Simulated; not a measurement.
# AuLa, PBE: a self-consistent calculation at fixed positions

Program: an electronic-structure code (development build), plane waves with its own PAW datasets. The cell is a known structure type with other elements put in, at an estimated volume. It was generated, and needn't be a real material.

## Input

Lengths are in Å, energies in eV and positions fractional. Keys for the starting density, mixing and convergence are left out.

```yaml
crystal:
  lattice:
    - [3.843825, 0.0, 0.0]
    - [0.0, 3.843825, 0.0]
    - [0.0, 0.0, 3.843825]
  atoms:
    - { symbol: Au, position: [0.0, 0.0, 0.0] }
    - { symbol: La, position: [0.5, 0.5, 0.5] }
kpoints:
  mp_grid: { grid: [5, 5, 5], shift: [0.5, 0.5, 0.5] }
magnetization:
  spin_polarized: false
scf:
  occupations: { method: gaussian, width: 0.0748 }
  lower_state_search: "off"
hamiltonian:
  pseudopotentials: { kind: paw }
  xc: pbe
basis:
  ecutwfc: 420
```

## Result

- Free energy: -19400.9478 eV per cell, -9700.4739 eV per atom (its zero depends on the PAW datasets)
- Energy extrapolated to zero smearing: -19400.9420 eV per cell
- Valence electrons: 30
- k-points at the start of the run: 10
- Spin: not polarised

Electrons near each atom are the smooth valence density's integral over a sphere (radii in Å: Au 1.40, La 1.40). The spheres may overlap, only waves up to 11 Å⁻¹ are summed, and the values aren't ionic charges.

| Atom | Electrons |
|---|---|
| Au 1 | 17.81 |
| La 2 | 8.14 |

Long-wave Fourier components of the smooth valence density, as the integral over the cell of the density times exp(-iG·r), in electrons:

| h k l | d, Å | Re | Im |
|---|---|---|---|
| 0 0 1 | 3.844 | 8.45 | 0.00 |
| 0 1 0 | 3.844 | 8.45 | 0.00 |
| 1 0 0 | 3.844 | 8.45 | 0.00 |
| 0 1 1 | 2.718 | 13.9 | 0.00 |
| 0 1 -1 | 2.718 | 13.9 | 0.00 |
| 1 0 1 | 2.718 | 13.9 | 0.00 |
| 1 0 -1 | 2.718 | 13.9 | 0.00 |
| 1 1 0 | 2.718 | 13.9 | 0.00 |
| 1 -1 0 | 2.718 | 13.9 | 0.00 |
| 1 1 1 | 2.219 | 6.08 | 0.00 |
| 1 1 -1 | 2.219 | 6.08 | 0.00 |
| 1 -1 1 | 2.219 | 6.08 | 0.00 |
| 1 -1 -1 | 2.219 | 6.08 | 0.00 |
| 0 0 2 | 1.922 | 7.71 | 0.00 |

This state isn't known to be the ground state.
